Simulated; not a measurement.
# Fe4B4Tm2, PBE +U: a self-consistent calculation at fixed positions

Program: an electronic-structure code (development build), plane waves with its own PAW datasets. The cell matches entry 1510692 of the Crystallography Open Database, at 0.987 times its volume per atom.

## Input

Lengths are in Å, energies in eV and positions fractional. Keys for the starting density, mixing and convergence are left out.

```yaml
crystal:
  lattice:
    - [0.0, 0.0, 9.30152535]
    - [3.49180576, 0.0, 0.0]
    - [0.0, 3.49180576, 0.0]
  atoms:
    - { symbol: Fe, position: [0.25, 0.0, 0.5], spin: 4.0 }
    - { symbol: Fe, position: [0.75, 0.5, 0.0], spin: 4.0 }
    - { symbol: Fe, position: [0.25, 0.5, 0.0], spin: 4.0 }
    - { symbol: Fe, position: [0.75, 0.0, 0.5], spin: 4.0 }
    - { symbol: B, position: [0.375, 0.0, 0.0] }
    - { symbol: B, position: [0.875, 0.5, 0.5] }
    - { symbol: B, position: [0.125, 0.5, 0.5] }
    - { symbol: B, position: [0.625, 0.0, 0.0] }
    - { symbol: Tm, position: [0.0, 0.0, 0.0], spin: 2.0 }
    - { symbol: Tm, position: [0.5, 0.5, 0.5], spin: 2.0 }
kpoints:
  mp_grid: { grid: [2, 5, 5], shift: [0.0, 0.5, 0.5] }
magnetization:
  spin_polarized: true
scf:
  occupations: { method: fermi_dirac }
  lower_state_search: full
hamiltonian:
  pseudopotentials: { kind: paw }
  xc: pbe
  hubbard:
    projectors: all-electron-ortho-atomic
    sites:
      - { species: Fe, l: d, u_eff: 3.92 }
      - { species: Tm, l: f, u_eff: 7.44 }
basis:
  ecutwfc: 420
```

## Result

- Free energy: -44356.9648 eV per cell, -4435.6965 eV per atom (its zero depends on the PAW datasets)
- Energy extrapolated to zero smearing: -44356.8840 eV per cell
- Valence electrons: 122
- k-points at the start of the run: 26 (the crystal's symmetry wasn't imposed)
- Spin: collinear
- Total spin moment of the cell: about 4.1 μB

Electrons near each atom are the smooth valence density's integral over a sphere (radii in Å: Fe 1.40, B 1.15, Tm 1.40). The spheres may overlap, only waves up to 11 Å⁻¹ are summed, and the values aren't ionic charges. The spin moments are the program's own, from other spheres that don't overlap.

| Atom | Electrons | Spin moment, μB |
|---|---|---|
| Fe 1 | 16.40 | 2.05 |
| Fe 2 | 16.40 | -2.03 |
| Fe 3 | 16.40 | 2.05 |
| Fe 4 | 16.40 | -2.03 |
| B 5 | 2.98 | -0.18 |
| B 6 | 2.98 | 0.17 |
| B 7 | 2.98 | -0.18 |
| B 8 | 2.98 | 0.17 |
| Tm 9 | 20.92 | 2.01 |
| Tm 10 | 20.92 | 2.01 |

Long-wave Fourier components of the smooth valence density, as its integral over the cell times exp(-iG·r), in electrons:

| h k l | d, Å | Re | Im |
|---|---|---|---|
| 2 0 0 | 4.651 | -16.9 | 0.00 |
| 1 0 1 | 3.269 | 28.3 | 0.00 |
| 1 0 -1 | 3.269 | 28.3 | 0.00 |
| 1 1 0 | 3.269 | 28.3 | 0.00 |
| 1 -1 0 | 3.269 | 28.3 | 0.00 |
| 0 1 1 | 2.469 | -9.21 | 0.00 |
| 0 1 -1 | 2.469 | -9.18 | 0.00 |
| 4 0 0 | 2.325 | 60.8 | 0.00 |
| 3 0 1 | 2.318 | 28.4 | 0.00 |
| 3 0 -1 | 2.318 | 28.4 | 0.00 |
| 3 1 0 | 2.318 | 28.4 | 0.00 |
| 3 -1 0 | 2.318 | 28.4 | 0.00 |
| 2 1 1 | 2.181 | 61.0 | 0.00 |
| 2 1 -1 | 2.181 | 61.0 | 0.00 |

This state isn't known to be the ground state. An open f shell has many self-consistent states, and a run often ends in a higher one.
